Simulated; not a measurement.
# Se, B3LYP: a self-consistent calculation at fixed positions

Program: an electronic-structure code (development build), plane waves with its own PAW datasets. The system is an isolated atom, molecule or cluster in a periodic box.

## Input

Lengths are in Å, energies in eV and positions fractional. Keys for the starting density, mixing and convergence are left out.

```yaml
crystal:
  lattice:
    - [9.813964, 0.0, 0.0]
    - [0.0, 9.813964, 0.0]
    - [0.0, 0.0, 9.813964]
  atoms:
    - { symbol: Se, position: [0.5, 0.5, 0.5], spin: 2.0 }
kpoints:
  mp_grid: { grid: [1, 1, 1], shift: [0, 0, 0] }
magnetization:
  spin_polarized: true
scf:
  occupations: { method: fermi_dirac }
hamiltonian:
  pseudopotentials: { kind: paw }
  xc: b3lyp
basis:
  ecutwfc: 420
```

## Result

- Free energy: -5477.0059 eV per cell, -5477.0059 eV per atom (its zero depends on the PAW datasets)
- Energy extrapolated to zero smearing: -5477.0058 eV per cell
- Valence electrons: 16
- k-points at the start of the run: 1
- Spin: collinear
- Total spin moment of the cell: about 2.0 μB

Electrons near each atom are the smooth valence density's integral over a sphere (radii in Å: Se 1.40). The spheres may overlap, only waves up to 11 Å⁻¹ are summed, and the values aren't ionic charges. The spin moments are the program's own, from other spheres that don't overlap.

| Atom | Electrons | Spin moment, μB |
|---|---|---|
| Se 1 | 14.46 | 2.00 |

Long-wave Fourier components of the smooth valence density, as its integral over the cell times exp(-iG·r), in electrons:

| h k l | d, Å | Re | Im |
|---|---|---|---|
| 0 0 1 | 9.814 | -15.3 | 0.00 |
| 0 1 0 | 9.814 | -15.3 | 0.00 |
| 1 0 0 | 9.814 | -15.3 | 0.00 |
| 0 1 1 | 6.939 | 14.7 | 0.00 |
| 0 1 -1 | 6.939 | 14.6 | 0.00 |
| 1 0 1 | 6.939 | 14.7 | 0.00 |
| 1 0 -1 | 6.939 | 14.6 | 0.00 |
| 1 1 0 | 6.939 | 14.6 | 0.00 |
| 1 -1 0 | 6.939 | 14.7 | 0.00 |
| 1 1 1 | 5.666 | -14.1 | 0.00 |
| 1 1 -1 | 5.666 | -13.9 | 0.00 |
| 1 -1 1 | 5.666 | -14.1 | 0.00 |
| 1 -1 -1 | 5.666 | -14.1 | 0.00 |
| 0 0 2 | 4.907 | 13.5 | 0.00 |

This state isn't known to be the ground state.
